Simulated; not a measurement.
# SeLi, HSE06: a self-consistent calculation at fixed positions

Program: an electronic-structure code (development build), plane waves with its own PAW datasets. The cell is a known structure type with other elements put in, then strained and with its atoms displaced. It was generated, and needn't be a real material.

## Input

Lengths are in Å, energies in eV and positions fractional. Keys for the starting density, mixing and convergence are left out.

```yaml
crystal:
  lattice:
    - [0.151571, 2.665085, 2.468069]
    - [2.59309, 0.085066, 2.534573]
    - [2.618107, 2.756606, 0.060049]
  atoms:
    - { symbol: Se, position: [0.52383, 0.40791, 0.609019] }
    - { symbol: Li, position: [0.012974, 0.013117, 0.003697] }
kpoints:
  mp_grid: { grid: [4, 4, 4], shift: [0, 0, 0] }
magnetization:
  spin_polarized: false
scf:
  occupations: { method: fermi_dirac }
hamiltonian:
  pseudopotentials: { kind: paw }
  xc: hse06
basis:
  ecutwfc: 420
```

## Result

The hybrid ran on the mesh above. Its free energy and density were then corrected to a 6×6×6 mesh, by adding the change that a PBE run showed between the two meshes.

- Free energy: -5676.1227 eV per cell, -2838.0613 eV per atom (its zero depends on the PAW datasets)
- Valence electrons: 19
- k-points at the start of the run: 36
- Spin: not polarised

Electrons near each atom are the smooth valence density's integral over a sphere (radii in Å: Se 1.40, Li 1.40). The spheres may overlap, only waves up to 11 Å⁻¹ are summed, and the values aren't ionic charges.

| Atom | Electrons |
|---|---|
| Se 1 | 14.90 |
| Li 2 | 3.17 |

Long-wave Fourier components of the smooth valence density, as its integral over the cell times exp(-iG·r), in electrons:

| h k l | d, Å | Re | Im |
|---|---|---|---|
| 1 1 1 | 3.060 | -8.76 | 2.43 |
| 0 0 1 | 2.960 | -6.48 | 6.81 |
| 0 1 0 | 2.934 | -7.13 | -6.05 |
| 1 0 0 | 2.828 | -8.54 | 1.41 |
| 1 0 1 | 2.664 | 8.41 | -7.55 |
| 0 1 1 | 2.523 | 11.2 | -1.19 |
| 1 1 0 | 2.469 | 10.2 | 3.62 |
| 1 1 2 | 1.897 | 5.71 | -6.20 |
| 0 1 -1 | 1.815 | 3.52 | 6.61 |
| 1 2 1 | 1.811 | 7.97 | 1.84 |
| 2 1 1 | 1.806 | 7.71 | -3.10 |
| 1 -1 0 | 1.772 | 6.53 | -4.58 |
| 1 0 -1 | 1.722 | 7.10 | 3.33 |
| 2 1 2 | 1.624 | -1.60 | 5.05 |

This state isn't known to be the ground state.
